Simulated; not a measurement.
# Si, PBE: a self-consistent calculation at fixed positions

Program: an electronic-structure code (development build), plane waves with its own PAW datasets. The system is an isolated atom, molecule or cluster in a periodic box.

## Input

Lengths are in Å, energies in eV and positions fractional. Keys for the starting density, mixing and convergence are left out.

```yaml
crystal:
  lattice:
    - [10.209671, 0.0, 0.0]
    - [0.0, 10.428066, 0.0]
    - [0.0, 0.0, 10.664562]
  atoms:
    - { symbol: Si, position: [0.973194, 0.978299, 0.353209] }
kpoints:
  mp_grid: { grid: [1, 1, 1], shift: [0.0, 0.0, 0.0] }
magnetization:
  spin_polarized: false
scf:
  occupations: { method: fermi_dirac }
  lower_state_search: "off"
hamiltonian:
  pseudopotentials: { kind: paw }
  xc: pbe
basis:
  ecutwfc: 420
```

## Result

- Free energy: -630.7773 eV per cell, -630.7773 eV per atom (its zero depends on the PAW datasets)
- Energy extrapolated to zero smearing: -630.5864 eV per cell
- Valence electrons: 4
- k-points at the start of the run: 1
- Spin: not polarised

Electrons near each atom are the smooth valence density's integral over a sphere (radii in Å: Si 1.40). The spheres may overlap, only waves up to 11 Å⁻¹ are summed, and the values aren't ionic charges.

| Atom | Electrons |
|---|---|
| Si 1 | 2.54 |

Long-wave Fourier components of the smooth valence density, as its integral over the cell times exp(-iG·r), in electrons:

| h k l | d, Å | Re | Im |
|---|---|---|---|
| 0 0 1 | 10.665 | -2.14 | -2.83 |
| 0 1 0 | 10.428 | 3.50 | 0.48 |
| 1 0 0 | 10.210 | 3.47 | 0.59 |
| 0 1 1 | 7.456 | -1.54 | -2.74 |
| 0 1 -1 | 7.456 | -2.22 | 2.22 |
| 1 0 1 | 7.375 | -1.44 | -2.77 |
| 1 0 -1 | 7.375 | -2.28 | 2.14 |
| 1 1 0 | 7.295 | 2.97 | 0.93 |
| 1 -1 0 | 7.295 | 3.11 | 0.10 |
| 1 1 1 | 6.021 | -0.94 | -2.61 |
| 1 1 -1 | 6.021 | -2.26 | 1.61 |
| 1 -1 1 | 6.021 | -1.61 | -2.26 |
| 1 -1 -1 | 6.021 | -1.75 | 2.16 |
| 0 0 2 | 5.332 | -0.68 | 2.42 |

This state isn't known to be the ground state.
